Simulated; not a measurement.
# KCdN3O6, a composed functional: a self-consistent calculation at fixed positions

Program: an electronic-structure code (development build), plane waves with its own PAW datasets. The cell is disordered. It was generated, and needn't be a real material.

## Input

Lengths are in Å, energies in eV and positions fractional. Keys for the starting density, mixing and convergence are left out.

```yaml
crystal:
  lattice:
    - [5.615264, 0.497853, 1.181738]
    - [0.475752, 5.599427, 0.482769]
    - [0.009232, 0.307118, 5.435555]
  atoms:
    - { symbol: K, position: [0.248677, 0.44338, 0.598353] }
    - { symbol: Cd, position: [0.990708, 0.942272, 0.950975] }
    - { symbol: "N", position: [0.886129, 0.12613, 0.506377] }
    - { symbol: "N", position: [0.923841, 0.509102, 0.179501] }
    - { symbol: "N", position: [0.354971, 0.610336, 0.045711] }
    - { symbol: O, position: [0.193038, 0.128141, 0.229677] }
    - { symbol: O, position: [0.734216, 0.622668, 0.519796] }
    - { symbol: O, position: [0.744528, 0.343907, 0.791182] }
    - { symbol: O, position: [0.509229, 0.120157, 0.982736] }
    - { symbol: O, position: [0.640864, 0.345183, 0.158571] }
    - { symbol: O, position: [0.606714, 0.769321, 0.123694] }
kpoints:
  mp_grid: { grid: [3, 3, 4], shift: [0.5, 0.0, 0.0] }
magnetization:
  spin_polarized: false
scf:
  occupations: { method: cold, width: 0.0256 }
  lower_state_search: "off"
hamiltonian:
  pseudopotentials: { kind: paw }
  xc:
    exchange: { pbe: { weight: 1.0, kappa: 1.016, mu: 0.1125 } }
    correlation: lyp
basis:
  ecutwfc: 420
```

## Result

- Free energy: -14129.7111 eV per cell, -1284.5192 eV per atom (its zero depends on the PAW datasets)
- Energy extrapolated to zero smearing: -14129.7104 eV per cell
- Valence electrons: 80
- k-points at the start of the run: 19
- Spin: not polarised

Electrons near each atom are the smooth valence density's integral over a sphere (radii in Å: K 1.40, Cd 1.40, N 1.02, O 0.95). The spheres may overlap, only waves up to 11 Å⁻¹ are summed, and the values aren't ionic charges.

| Atom | Electrons |
|---|---|
| K 1 | 7.81 |
| Cd 2 | 18.41 |
| N 3 | 4.11 |
| N 4 | 4.09 |
| N 5 | 4.13 |
| O 6 | 5.21 |
| O 7 | 5.16 |
| O 8 | 5.19 |
| O 9 | 5.17 |
| O 10 | 5.16 |
| O 11 | 5.18 |

Long-wave Fourier components of the smooth valence density, as its integral over the cell times exp(-iG·r), in electrons:

| h k l | d, Å | Re | Im |
|---|---|---|---|
| 1 0 0 | 5.556 | 9.85 | 8.79 |
| 0 1 0 | 5.511 | 3.25 | -3.86 |
| 0 0 1 | 5.291 | 20.9 | -2.84 |
| 1 1 0 | 4.271 | 13.4 | 0.83 |
| 1 0 1 | 4.258 | 1.63 | 6.95 |
| 0 1 1 | 4.038 | 18.2 | 6.39 |
| 1 1 1 | 3.772 | 3.82 | 14.4 |
| 1 -1 0 | 3.631 | 15.0 | -4.73 |
| 0 1 -1 | 3.628 | 15.6 | 3.74 |
| 1 0 -1 | 3.512 | 3.35 | -3.70 |
| 1 -1 1 | 3.073 | 1.63 | -9.38 |
| 1 1 -1 | 3.004 | 21.0 | -2.67 |
| 1 -1 -1 | 2.921 | 5.02 | -8.46 |
| 2 0 0 | 2.778 | 2.46 | -2.56 |

This state isn't known to be the ground state.
